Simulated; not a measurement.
# P4Pr4, PBE: a self-consistent calculation at fixed positions

Program: an electronic-structure code (development build), plane waves with its own PAW datasets. The cell is strained, with displaced atoms. It was generated, and needn't be a real material.

## Input

Lengths are in Å, energies in eV and positions fractional. Keys for the starting density, mixing and convergence are left out.

```yaml
crystal:
  lattice:
    - [-2.948717, 2.897367, 6.030561]
    - [2.897089, -2.966267, 6.039197]
    - [2.993682, 3.002596, -0.030132]
  atoms:
    - { symbol: P, position: [0.955034, 0.010422, 0.052214] }
    - { symbol: P, position: [0.036023, 0.475652, 0.545213] }
    - { symbol: P, position: [0.463609, 0.011844, 0.388434] }
    - { symbol: P, position: [0.482113, 0.529617, 0.943796] }
    - { symbol: Pr, position: [0.24409, 0.267532, 0.957432] }
    - { symbol: Pr, position: [0.284222, 0.797393, 0.522627] }
    - { symbol: Pr, position: [0.704607, 0.261766, 0.521896] }
    - { symbol: Pr, position: [0.761715, 0.72054, 0.008122] }
kpoints:
  mp_grid: { grid: [3, 3, 4], shift: [0.5, 0.0, 0.0] }
magnetization:
  spin_polarized: false
scf:
  occupations: { method: fermi_dirac }
  lower_state_search: "off"
hamiltonian:
  pseudopotentials: { kind: paw }
  xc: pbe
basis:
  ecutwfc: 420
```

## Result

- Free energy: -30768.3769 eV per cell, -3846.0471 eV per atom (its zero depends on the PAW datasets)
- Energy extrapolated to zero smearing: -30767.4833 eV per cell
- Valence electrons: 72
- k-points at the start of the run: 19
- Spin: not polarised

Electrons near each atom are the smooth valence density's integral over a sphere (radii in Å: P 1.39, Pr 1.40). The spheres may overlap, only waves up to 11 Å⁻¹ are summed, and the values aren't ionic charges.

| Atom | Electrons |
|---|---|
| P 1 | 4.39 |
| P 2 | 4.59 |
| P 3 | 4.72 |
| P 4 | 4.62 |
| Pr 5 | 10.53 |
| Pr 6 | 10.51 |
| Pr 7 | 10.38 |
| Pr 8 | 10.37 |

Long-wave Fourier components of the smooth valence density, as its integral over the cell times exp(-iG·r), in electrons:

| h k l | d, Å | Re | Im |
|---|---|---|---|
| 0 1 0 | 6.834 | -0.70 | -1.02 |
| 1 0 0 | 6.821 | -4.24 | -1.45 |
| 1 1 0 | 6.034 | -1.47 | -3.04 |
| 0 0 1 | 4.240 | 0.36 | 2.96 |
| 1 -1 0 | 4.140 | 0.23 | -2.13 |
| 1 2 0 | 3.621 | 9.51 | -0.83 |
| 0 1 -1 | 3.620 | -5.06 | 5.45 |
| 2 1 0 | 3.616 | -7.94 | 3.98 |
| 1 0 -1 | 3.610 | 1.30 | 1.58 |
| 1 0 1 | 3.592 | 6.04 | 2.05 |
| 0 1 1 | 3.586 | -1.07 | -2.90 |
| 1 1 -1 | 3.492 | -16.8 | 0.85 |
| 1 1 1 | 3.446 | -16.6 | 3.31 |
| 0 2 0 | 3.417 | -15.4 | 2.96 |

This state isn't known to be the ground state.
